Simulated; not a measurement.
# O4Ba2Pb, LDA: a self-consistent calculation at fixed positions

Program: an electronic-structure code (development build), plane waves with its own PAW datasets. The cell is a slab in vacuum. It was generated, and needn't be a real material.

## Input

Lengths are in Å, energies in eV and positions fractional. Keys for the starting density, mixing and convergence are left out.

```yaml
crystal:
  lattice:
    - [6.167297, 0.0, 0.0]
    - [-3.234992, -6.821745, 0.0]
    - [0.0, 0.0, 19.09233156]
  atoms:
    - { symbol: O, position: [0.101167, 0.995207, 0.44520492] }
    - { symbol: O, position: [0.603247, 0.997185, 0.44622537] }
    - { symbol: Ba, position: [0.040299, 0.304566, 0.54785511] }
    - { symbol: Ba, position: [0.690601, 0.69274, 0.54677771] }
    - { symbol: Pb, position: [0.420549, 0.975278, 0.5423137] }
    - { symbol: O, position: [0.198667, 0.655846, 0.55479508] }
    - { symbol: O, position: [0.514998, 0.290802, 0.5494815] }
kpoints:
  mp_grid: { grid: [3, 3, 1], shift: [0.0, 0.0, 0.0] }
magnetization:
  spin_polarized: false
scf:
  occupations: { method: fermi_dirac }
  lower_state_search: "off"
hamiltonian:
  pseudopotentials: { kind: paw }
  xc: lda
efield:
  axis: 3
  dipole_correction: true
  amplitude: 0.275
basis:
  ecutwfc: 420
```

## Result

- Free energy: -25377.0397 eV per cell, -3625.2914 eV per atom (its zero depends on the PAW datasets)
- Energy extrapolated to zero smearing: -25376.9028 eV per cell
- Valence electrons: 58
- k-points at the start of the run: 5
- Spin: not polarised

Electrons near each atom are the smooth valence density's integral over a sphere (radii in Å: O 0.95, Ba 1.40, Pb 1.40). The spheres may overlap, only waves up to 11 Å⁻¹ are summed, and the values aren't ionic charges.

| Atom | Electrons |
|---|---|
| O 1 | 5.22 |
| O 2 | 5.35 |
| Ba 3 | 7.34 |
| Ba 4 | 7.30 |
| Pb 5 | 12.11 |
| O 6 | 5.52 |
| O 7 | 5.46 |

Long-wave Fourier components of the smooth valence density, as its integral over the cell times exp(-iG·r), in electrons:

| h k l | d, Å | Re | Im |
|---|---|---|---|
| 0 0 1 | 19.092 | -54.3 | 8.78 |
| 0 0 2 | 9.546 | 44.2 | -15.8 |
| 0 1 0 | 6.822 | 13.6 | 1.22 |
| 0 1 1 | 6.424 | -13.1 | -5.11 |
| 0 1 -1 | 6.424 | -12.7 | 2.87 |
| 0 0 3 | 6.364 | -29.9 | 19.9 |
| 1 -1 0 | 5.666 | -9.16 | -1.07 |
| 1 0 0 | 5.572 | -9.71 | -5.66 |
| 0 1 2 | 5.550 | 11.2 | 8.06 |
| 0 1 -2 | 5.550 | 10.5 | -6.37 |
| 1 -1 1 | 5.432 | 8.90 | -1.62 |
| 1 -1 -1 | 5.432 | 8.45 | 3.81 |
| 1 0 1 | 5.349 | 11.1 | 2.70 |
| 1 0 -1 | 5.349 | 7.43 | 7.94 |

This state isn't known to be the ground state.
